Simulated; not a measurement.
# SeCs2Br6, r2SCAN: a self-consistent calculation at fixed positions

Program: an electronic-structure code (development build), plane waves with its own PAW datasets. The cell is a known structure type with other elements put in, at an estimated volume. It was generated, and needn't be a real material.

## Input

Lengths are in Å, energies in eV and positions fractional. Keys for the starting density, mixing and convergence are left out.

```yaml
crystal:
  lattice:
    - [0.0, 5.34522, 5.34522]
    - [5.34522, 0.0, 5.34522]
    - [5.34522, 5.34522, 0.0]
  atoms:
    - { symbol: Se, position: [0.0, 0.0, 0.0] }
    - { symbol: Cs, position: [0.25, 0.25, 0.25] }
    - { symbol: Cs, position: [0.75, 0.75, 0.75] }
    - { symbol: Br, position: [0.765, 0.235, 0.235] }
    - { symbol: Br, position: [0.235, 0.765, 0.235] }
    - { symbol: Br, position: [0.235, 0.765, 0.765] }
    - { symbol: Br, position: [0.765, 0.235, 0.765] }
    - { symbol: Br, position: [0.235, 0.235, 0.765] }
    - { symbol: Br, position: [0.765, 0.765, 0.235] }
kpoints:
  mp_grid: { grid: [3, 3, 3], shift: [0.0, 0.0, 0.0] }
magnetization:
  spin_polarized: false
scf:
  occupations: { method: fermi_dirac }
  lower_state_search: "off"
hamiltonian:
  pseudopotentials: { kind: paw }
  xc: r2scan
basis:
  ecutwfc: 500
```

## Result

- Free energy: -33616.7850 eV per cell, -3735.1983 eV per atom (its zero depends on the PAW datasets)
- Energy extrapolated to zero smearing: -33616.7850 eV per cell
- Valence electrons: 76
- k-points at the start of the run: 4
- Spin: not polarised

Electrons near each atom are the smooth valence density's integral over a sphere (radii in Å: Se 1.40, Cs 1.40, Br 1.40). The spheres may overlap, only waves up to 11 Å⁻¹ are summed, and the values aren't ionic charges.

| Atom | Electrons |
|---|---|
| Se 1 | 14.90 |
| Cs 2 | 6.69 |
| Cs 3 | 6.69 |
| Br 4 | 6.09 |
| Br 5 | 6.09 |
| Br 6 | 6.09 |
| Br 7 | 6.09 |
| Br 8 | 6.09 |
| Br 9 | 6.09 |

Long-wave Fourier components of the smooth valence density, as its integral over the cell times exp(-iG·r), in electrons:

| h k l | d, Å | Re | Im |
|---|---|---|---|
| 0 0 1 | 6.172 | 17.4 | 0.00 |
| 0 1 0 | 6.172 | 17.4 | 0.00 |
| 1 0 0 | 6.172 | 17.4 | 0.00 |
| 1 1 1 | 6.172 | 17.4 | 0.00 |
| 0 1 1 | 5.345 | 12.3 | 0.00 |
| 1 0 1 | 5.345 | 12.3 | 0.00 |
| 1 1 0 | 5.345 | 12.3 | 0.00 |
| 0 1 -1 | 3.780 | 12.8 | 0.00 |
| 1 0 -1 | 3.780 | 12.8 | 0.00 |
| 1 1 2 | 3.780 | 12.8 | 0.00 |
| 1 2 1 | 3.780 | 12.8 | 0.00 |
| 1 -1 0 | 3.780 | 12.8 | 0.00 |
| 2 1 1 | 3.780 | 12.8 | 0.00 |
| 0 1 2 | 3.223 | 10.5 | 0.00 |

This state isn't known to be the ground state.
